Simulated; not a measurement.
# TbIn3, r2SCAN: a self-consistent calculation at fixed positions

Program: an electronic-structure code (development build), plane waves with its own PAW datasets. The cell is a known structure type with other elements put in, then strained and with its atoms displaced. It was generated, and needn't be a real material.

## Input

Lengths are in Å, energies in eV and positions fractional. Keys for the starting density, mixing and convergence are left out.

```yaml
crystal:
  lattice:
    - [4.739051, 0.037162, -0.028348]
    - [0.037162, 4.64693, -0.021785]
    - [-0.028348, -0.021785, 4.460946]
  atoms:
    - { symbol: Tb, position: [0.960582, 0.015936, 0.026787] }
    - { symbol: In, position: [0.023927, 0.469253, 0.530526] }
    - { symbol: In, position: [0.535728, 0.935251, 0.535238] }
    - { symbol: In, position: [0.462369, 0.516241, 0.027685] }
kpoints:
  mp_grid: { grid: [4, 4, 4], shift: [0.0, 0.0, 0.0] }
magnetization:
  spin_polarized: false
scf:
  occupations: { method: cold, width: 0.0305 }
hamiltonian:
  pseudopotentials: { kind: paw }
  xc: r2scan
basis:
  ecutwfc: 500
```

## Result

- Free energy: -26788.4518 eV per cell, -6697.1130 eV per atom (its zero depends on the PAW datasets)
- Energy extrapolated to zero smearing: -26788.4515 eV per cell
- Valence electrons: 58
- k-points at the start of the run: 36
- Spin: not polarised

Electrons near each atom are the smooth valence density's integral over a sphere (radii in Å: Tb 1.40, In 1.40). The spheres may overlap, only waves up to 11 Å⁻¹ are summed, and the values aren't ionic charges.

| Atom | Electrons |
|---|---|
| Tb 1 | 16.85 |
| In 2 | 11.52 |
| In 3 | 11.53 |
| In 4 | 11.51 |

Long-wave Fourier components of the smooth valence density, as its integral over the cell times exp(-iG·r), in electrons:

| h k l | d, Å | Re | Im |
|---|---|---|---|
| 1 0 0 | 4.738 | 4.87 | 2.09 |
| 0 1 0 | 4.646 | 4.22 | 1.55 |
| 0 0 1 | 4.460 | 4.87 | -0.11 |
| 1 1 0 | 3.344 | 4.10 | 1.10 |
| 1 -1 0 | 3.292 | 5.00 | 14.5 |
| 1 0 -1 | 3.268 | 3.74 | 1.34 |
| 0 1 -1 | 3.233 | 5.03 | -1.46 |
| 1 0 1 | 3.228 | 3.72 | -0.30 |
| 0 1 1 | 3.203 | 4.06 | -2.47 |
| 1 1 -1 | 2.696 | 29.4 | 9.61 |
| 1 1 1 | 2.656 | 30.4 | -1.74 |
| 1 -1 -1 | 2.651 | 27.7 | 4.72 |
| 1 -1 1 | 2.646 | 27.0 | -5.52 |
| 2 0 0 | 2.369 | 24.5 | 2.81 |

A later search on this cell and these settings reached a state 3.1 meV per atom lower, so the state above isn't the ground state.
